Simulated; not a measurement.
# FeP6Ta2Na, a composed functional: a self-consistent calculation at fixed positions

Program: an electronic-structure code (development build), plane waves with its own PAW datasets. The cell is a known structure type with other elements put in, at an estimated volume. It was generated, and needn't be a real material.

## Input

Lengths are in Å, energies in eV and positions fractional. Keys for the starting density, mixing and convergence are left out.

```yaml
crystal:
  lattice:
    - [0.0, 4.099428, 4.099428]
    - [4.099428, 0.0, 4.099428]
    - [4.099428, 4.099428, 0.0]
  atoms:
    - { symbol: Fe, position: [0.0, 0.0, 0.0] }
    - { symbol: P, position: [0.7716, 0.2284, 0.2284] }
    - { symbol: P, position: [0.2284, 0.7716, 0.2284] }
    - { symbol: P, position: [0.2284, 0.7716, 0.7716] }
    - { symbol: P, position: [0.7716, 0.2284, 0.7716] }
    - { symbol: P, position: [0.2284, 0.2284, 0.7716] }
    - { symbol: P, position: [0.7716, 0.7716, 0.2284] }
    - { symbol: Ta, position: [0.25, 0.25, 0.25] }
    - { symbol: Ta, position: [0.75, 0.75, 0.75] }
    - { symbol: Na, position: [0.5, 0.5, 0.5] }
kpoints:
  mp_grid: { grid: [2, 2, 2], shift: [0, 0, 0] }
magnetization:
  spin_polarized: false
scf:
  occupations: { method: fermi_dirac }
hamiltonian:
  pseudopotentials: { kind: paw }
  xc: { exchange: pbe, correlation: pbe, exx: { coeff: 0.32 } }
basis:
  ecutwfc: 420
```

## Result

The hybrid ran on the mesh above. Its free energy and density were then corrected to a 4×4×4 mesh, by adding the change that a PBE run showed between the two meshes.

- Free energy: -30346.5445 eV per cell, -3034.6544 eV per atom (its zero depends on the PAW datasets)
- Valence electrons: 81
- k-points at the start of the run: 3
- Spin: not polarised

Electrons near each atom are the smooth valence density's integral over a sphere (radii in Å: Fe 1.40, P 1.39, Ta 1.40, Na 1.40). The spheres may overlap, only waves up to 11 Å⁻¹ are summed, and the values aren't ionic charges.

| Atom | Electrons |
|---|---|
| Fe 1 | 19.65 |
| P 2 | 5.45 |
| P 3 | 5.45 |
| P 4 | 5.45 |
| P 5 | 5.45 |
| P 6 | 5.45 |
| P 7 | 5.45 |
| Ta 8 | 10.80 |
| Ta 9 | 10.80 |
| Na 10 | 9.77 |

Long-wave Fourier components of the smooth valence density, as its integral over the cell times exp(-iG·r), in electrons:

| h k l | d, Å | Re | Im |
|---|---|---|---|
| 0 0 1 | 4.734 | 8.83 | 0.00 |
| 0 1 0 | 4.734 | 8.83 | 0.00 |
| 1 0 0 | 4.734 | 8.83 | 0.00 |
| 1 1 1 | 4.734 | 8.83 | 0.00 |
| 0 1 1 | 4.099 | 9.67 | 0.00 |
| 1 0 1 | 4.099 | 9.67 | 0.00 |
| 1 1 0 | 4.099 | 9.67 | 0.00 |
| 1 2 1 | 2.899 | 27.3 | 0.00 |
| 2 1 1 | 2.899 | 27.3 | 0.00 |
| 0 1 -1 | 2.899 | 27.3 | 0.00 |
| 1 0 -1 | 2.899 | 27.3 | 0.00 |
| 1 1 2 | 2.899 | 27.3 | 0.00 |
| 1 -1 0 | 2.899 | 27.3 | 0.00 |
| 0 1 2 | 2.472 | 4.20 | 0.00 |

This state isn't known to be the ground state.
